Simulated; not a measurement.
# CsAu, r2SCAN: a self-consistent calculation at fixed positions

Program: an electronic-structure code (development build), plane waves with its own PAW datasets. The cell is strained, with displaced atoms. It was generated, and needn't be a real material.

## Input

Lengths are in Å, energies in eV and positions fractional. Keys for the starting density, mixing and convergence are left out.

```yaml
crystal:
  lattice:
    - [4.27608, 0.023081, 0.011446]
    - [0.023081, 4.33023, -0.024081]
    - [0.011446, -0.024081, 4.289344]
  atoms:
    - { symbol: Cs, position: [0.499988, 0.517443, 0.48594] }
    - { symbol: Au, position: [0.998051, 0.02015, 0.012462] }
kpoints:
  mp_grid: { grid: [4, 4, 4], shift: [0.0, 0.5, 0.0] }
magnetization:
  spin_polarized: false
scf:
  occupations: { method: fermi_dirac, width: 0.0253 }
  lower_state_search: "off"
hamiltonian:
  pseudopotentials: { kind: paw }
  xc: r2scan
basis:
  ecutwfc: 500
```

## Result

- Free energy: -18850.1411 eV per cell, -9425.0706 eV per atom (its zero depends on the PAW datasets)
- Energy extrapolated to zero smearing: -18850.1411 eV per cell
- Valence electrons: 28
- k-points at the start of the run: 32
- Spin: not polarised

Electrons near each atom are the smooth valence density's integral over a sphere (radii in Å: Cs 1.40, Au 1.40). The spheres may overlap, only waves up to 11 Å⁻¹ are summed, and the values aren't ionic charges.

| Atom | Electrons |
|---|---|
| Cs 1 | 6.68 |
| Au 2 | 17.80 |

Long-wave Fourier components of the smooth valence density, as its integral over the cell times exp(-iG·r), in electrons:

| h k l | d, Å | Re | Im |
|---|---|---|---|
| 0 1 0 | 4.330 | 9.92 | -1.35 |
| 0 0 1 | 4.289 | 9.97 | -1.62 |
| 1 0 0 | 4.276 | 9.99 | 0.18 |
| 0 1 -1 | 3.064 | 15.1 | -1.19 |
| 1 1 0 | 3.059 | 15.0 | -1.71 |
| 1 0 1 | 3.036 | 14.9 | -0.52 |
| 0 1 1 | 3.030 | 14.7 | -2.49 |
| 1 -1 0 | 3.026 | 14.8 | 1.98 |
| 1 0 -1 | 3.020 | 14.8 | 0.81 |
| 1 1 -1 | 2.495 | 7.87 | 0.02 |
| 1 -1 1 | 2.486 | 7.84 | 0.22 |
| 1 1 1 | 2.486 | 7.64 | -1.81 |
| 1 -1 -1 | 2.459 | 7.54 | 2.02 |
| 0 2 0 | 2.165 | 8.75 | -2.23 |

This state isn't known to be the ground state.
